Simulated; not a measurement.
# In2Pr2Ag4, a composed functional: a self-consistent calculation at fixed positions

Program: an electronic-structure code (development build), plane waves with its own PAW datasets. The cell is strained, with displaced atoms. It was generated, and needn't be a real material.

## Input

Lengths are in Å, energies in eV and positions fractional. Keys for the starting density, mixing and convergence are left out.

```yaml
crystal:
  lattice:
    - [-7.29472, 3.588902, 3.598264]
    - [3.633994, -0.03555, 3.607081]
    - [3.646334, 3.634741, -0.04789]
  atoms:
    - { symbol: In, position: [0.006166, 0.98482, 0.027625] }
    - { symbol: In, position: [0.509138, 0.545607, 0.489141] }
    - { symbol: Pr, position: [0.249776, 0.728914, 0.790916] }
    - { symbol: Pr, position: [0.745989, 0.254958, 0.216952] }
    - { symbol: Ag, position: [0.12225, 0.367893, 0.355841] }
    - { symbol: Ag, position: [0.623211, 0.875173, 0.869603] }
    - { symbol: Ag, position: [0.37619, 0.113966, 0.132041] }
    - { symbol: Ag, position: [0.89297, 0.619513, 0.628942] }
kpoints:
  mp_grid: { grid: [2, 4, 4], shift: [0.5, 0.5, 0.0] }
magnetization:
  spin_polarized: false
scf:
  occupations: { method: fermi_dirac }
  lower_state_search: "off"
hamiltonian:
  pseudopotentials: { kind: paw }
  xc: { exchange: { rpw86: 0.82, b88: 0.18 }, correlation: lyp }
basis:
  ecutwfc: 420
```

## Result

- Free energy: -55752.6127 eV per cell, -6969.0766 eV per atom (its zero depends on the PAW datasets)
- Energy extrapolated to zero smearing: -55752.1403 eV per cell
- Valence electrons: 128
- k-points at the start of the run: 16
- Spin: not polarised

Electrons near each atom are the smooth valence density's integral over a sphere (radii in Å: In 1.40, Pr 1.40, Ag 1.40). The spheres may overlap, only waves up to 11 Å⁻¹ are summed, and the values aren't ionic charges.

| Atom | Electrons |
|---|---|
| In 1 | 11.47 |
| In 2 | 11.47 |
| Pr 3 | 10.44 |
| Pr 4 | 10.41 |
| Ag 5 | 18.11 |
| Ag 6 | 18.12 |
| Ag 7 | 18.12 |
| Ag 8 | 18.11 |

Long-wave Fourier components of the smooth valence density, as its integral over the cell times exp(-iG·r), in electrons:

| h k l | d, Å | Re | Im |
|---|---|---|---|
| 1 0 0 | 8.337 | 1.06 | -1.12 |
| 0 0 1 | 4.409 | 4.60 | -3.54 |
| 0 1 0 | 4.384 | -0.15 | 3.55 |
| 1 -1 -1 | 4.377 | -2.43 | 1.25 |
| 1 0 -1 | 4.231 | 4.40 | -0.55 |
| 1 -1 0 | 4.212 | -0.41 | 1.71 |
| 2 0 0 | 4.168 | 7.50 | -2.65 |
| 0 1 1 | 4.157 | 0.55 | -3.43 |
| 2 -1 -1 | 3.644 | -25.0 | 6.85 |
| 1 0 1 | 3.632 | -25.7 | -1.82 |
| 1 1 0 | 3.616 | -25.9 | -2.33 |
| 2 0 -1 | 3.352 | -4.29 | -0.60 |
| 2 -1 0 | 3.343 | -0.28 | -4.57 |
| 1 1 1 | 3.292 | -0.36 | 1.42 |

This state isn't known to be the ground state.
